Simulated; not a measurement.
# HgC4F6, PBE: a self-consistent calculation at fixed positions

Program: an electronic-structure code (development build), plane waves with its own PAW datasets. The cell is strained, with displaced atoms. It was generated, and needn't be a real material.

## Input

Lengths are in Å, energies in eV and positions fractional. Keys for the starting density, mixing and convergence are left out.

```yaml
crystal:
  lattice:
    - [5.023492, 0.057838, -0.02261]
    - [-1.650577, 5.551429, 0.023746]
    - [-2.196878, -2.384881, 5.288081]
  atoms:
    - { symbol: Hg, position: [0.998908, 0.997692, 0.002492] }
    - { symbol: C, position: [0.210968, 0.13065, 0.807509] }
    - { symbol: C, position: [0.79089, 0.874447, 0.191912] }
    - { symbol: F, position: [0.387367, 0.010924, 0.747412] }
    - { symbol: F, position: [0.6113, 0.988213, 0.259504] }
    - { symbol: C, position: [0.193823, 0.325443, 0.739588] }
    - { symbol: C, position: [0.808804, 0.677273, 0.26484] }
    - { symbol: F, position: [0.330959, 0.408894, 0.615703] }
    - { symbol: F, position: [0.669347, 0.592403, 0.385107] }
    - { symbol: F, position: [0.021341, 0.459222, 0.780983] }
    - { symbol: F, position: [0.97036, 0.541554, 0.219664] }
kpoints:
  mp_grid: { grid: [4, 4, 4], shift: [0.5, 0.0, 0.0] }
magnetization:
  spin_polarized: false
scf:
  occupations: { method: fermi_dirac }
  lower_state_search: "off"
hamiltonian:
  pseudopotentials: { kind: paw }
  xc: pbe
basis:
  ecutwfc: 420
```

## Result

- Free energy: -19659.3396 eV per cell, -1787.2127 eV per atom (its zero depends on the PAW datasets)
- Energy extrapolated to zero smearing: -19659.3396 eV per cell
- Valence electrons: 78
- k-points at the start of the run: 32
- Spin: not polarised

Electrons near each atom are the smooth valence density's integral over a sphere (radii in Å: Hg 1.40, C 1.06, F 0.96). The spheres may overlap, only waves up to 11 Å⁻¹ are summed, and the values aren't ionic charges.

| Atom | Electrons |
|---|---|
| Hg 1 | 18.89 |
| C 2 | 4.85 |
| C 3 | 4.79 |
| F 4 | 6.83 |
| F 5 | 6.82 |
| C 6 | 5.48 |
| C 7 | 5.59 |
| F 8 | 6.88 |
| F 9 | 6.89 |
| F 10 | 6.82 |
| F 11 | 6.86 |

Long-wave Fourier components of the smooth valence density, as its integral over the cell times exp(-iG·r), in electrons:

| h k l | d, Å | Re | Im |
|---|---|---|---|
| 0 0 1 | 5.285 | 11.1 | -0.21 |
| 0 1 0 | 5.092 | 8.15 | 0.29 |
| 0 1 -1 | 4.754 | 4.79 | 0.49 |
| 1 0 -1 | 4.511 | -4.61 | 0.16 |
| 1 0 0 | 4.268 | 15.8 | 0.36 |
| 1 -1 0 | 4.240 | 15.5 | -0.35 |
| 1 -1 -1 | 3.536 | 7.55 | 0.03 |
| 1 1 -1 | 3.237 | 7.53 | 0.32 |
| 1 -1 1 | 3.118 | 4.19 | -0.54 |
| 0 1 1 | 3.093 | 33.0 | -0.25 |
| 1 0 -2 | 2.949 | 14.4 | 0.62 |
| 0 1 -2 | 2.869 | 12.5 | 0.22 |
| 0 2 -1 | 2.775 | 18.7 | 0.56 |
| 1 1 -2 | 2.761 | 22.0 | 1.36 |

This state isn't known to be the ground state.
